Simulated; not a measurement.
# Bi2K2F12, a composed functional: a self-consistent calculation at fixed positions

Program: an electronic-structure code (development build), plane waves with its own PAW datasets. The cell is strained, with displaced atoms. It was generated, and needn't be a real material.

## Input

Lengths are in Å, energies in eV and positions fractional. Keys for the starting density, mixing and convergence are left out.

```yaml
crystal:
  lattice:
    - [5.190605, 0.048574, -0.049684]
    - [0.048574, 5.032402, -0.02395]
    - [-0.095335, -0.045956, 9.95558]
  atoms:
    - { symbol: Bi, position: [0.006209, 0.003391, 0.254135] }
    - { symbol: Bi, position: [0.997757, 0.001789, 0.753904] }
    - { symbol: K, position: [0.50775, 0.499278, 0.999848] }
    - { symbol: K, position: [0.504157, 0.507534, 0.497878] }
    - { symbol: F, position: [0.290455, 0.699159, 0.244769] }
    - { symbol: F, position: [0.713132, 0.696033, 0.750915] }
    - { symbol: F, position: [0.710459, 0.28876, 0.244852] }
    - { symbol: F, position: [0.290027, 0.294447, 0.747444] }
    - { symbol: F, position: [0.281824, 0.134994, 0.11195] }
    - { symbol: F, position: [0.132189, 0.720043, 0.892922] }
    - { symbol: F, position: [0.717297, 0.874153, 0.11181] }
    - { symbol: F, position: [0.874158, 0.274669, 0.890193] }
    - { symbol: F, position: [0.718298, 0.132193, 0.613165] }
    - { symbol: F, position: [0.864592, 0.727648, 0.392753] }
    - { symbol: F, position: [0.26831, 0.862127, 0.610653] }
    - { symbol: F, position: [0.115164, 0.274664, 0.386991] }
kpoints:
  mp_grid: { grid: [4, 4, 2], shift: [0.5, 0.5, 0.0] }
magnetization:
  spin_polarized: false
scf:
  occupations: { method: gaussian, width: 0.0102 }
  lower_state_search: "off"
hamiltonian:
  pseudopotentials: { kind: paw }
  xc: { exchange: { rpbe: 0.4, rpw86: 0.6 }, correlation: pbe }
basis:
  ecutwfc: 420
```

## Result

- Free energy: -37767.9859 eV per cell, -2360.4991 eV per atom (its zero depends on the PAW datasets)
- Energy extrapolated to zero smearing: -37767.9859 eV per cell
- Valence electrons: 132
- k-points at the start of the run: 16
- Spin: not polarised

Electrons near each atom are the smooth valence density's integral over a sphere (radii in Å: Bi 1.40, K 1.40, F 0.96). The spheres may overlap, only waves up to 11 Å⁻¹ are summed, and the values aren't ionic charges.

| Atom | Electrons |
|---|---|
| Bi 1 | 12.86 |
| Bi 2 | 12.81 |
| K 3 | 7.89 |
| K 4 | 7.88 |
| F 5 | 6.63 |
| F 6 | 6.63 |
| F 7 | 6.65 |
| F 8 | 6.63 |
| F 9 | 6.63 |
| F 10 | 6.65 |
| F 11 | 6.64 |
| F 12 | 6.67 |
| F 13 | 6.65 |
| F 14 | 6.65 |
| F 15 | 6.64 |
| F 16 | 6.70 |

Long-wave Fourier components of the smooth valence density, as its integral over the cell times exp(-iG·r), in electrons:

| h k l | d, Å | Re | Im |
|---|---|---|---|
| 0 0 1 | 9.954 | 0.47 | -0.20 |
| 1 0 0 | 5.189 | 15.5 | 0.62 |
| 0 1 0 | 5.032 | 14.0 | -0.39 |
| 0 0 2 | 4.977 | -24.7 | 0.09 |
| 1 0 -1 | 4.638 | -0.34 | -0.69 |
| 1 0 1 | 4.566 | -0.91 | 0.04 |
| 0 1 -1 | 4.507 | 0.23 | -0.08 |
| 0 1 1 | 4.474 | -0.54 | -1.29 |
| 1 1 0 | 3.647 | 26.7 | -0.82 |
| 1 0 -2 | 3.627 | -20.8 | -20.8 |
| 1 -1 0 | 3.579 | 25.3 | 0.65 |
| 1 0 2 | 3.558 | -21.8 | 22.0 |
| 0 1 -2 | 3.555 | -20.5 | 20.0 |
| 0 1 2 | 3.522 | -20.8 | -16.9 |

This state isn't known to be the ground state.
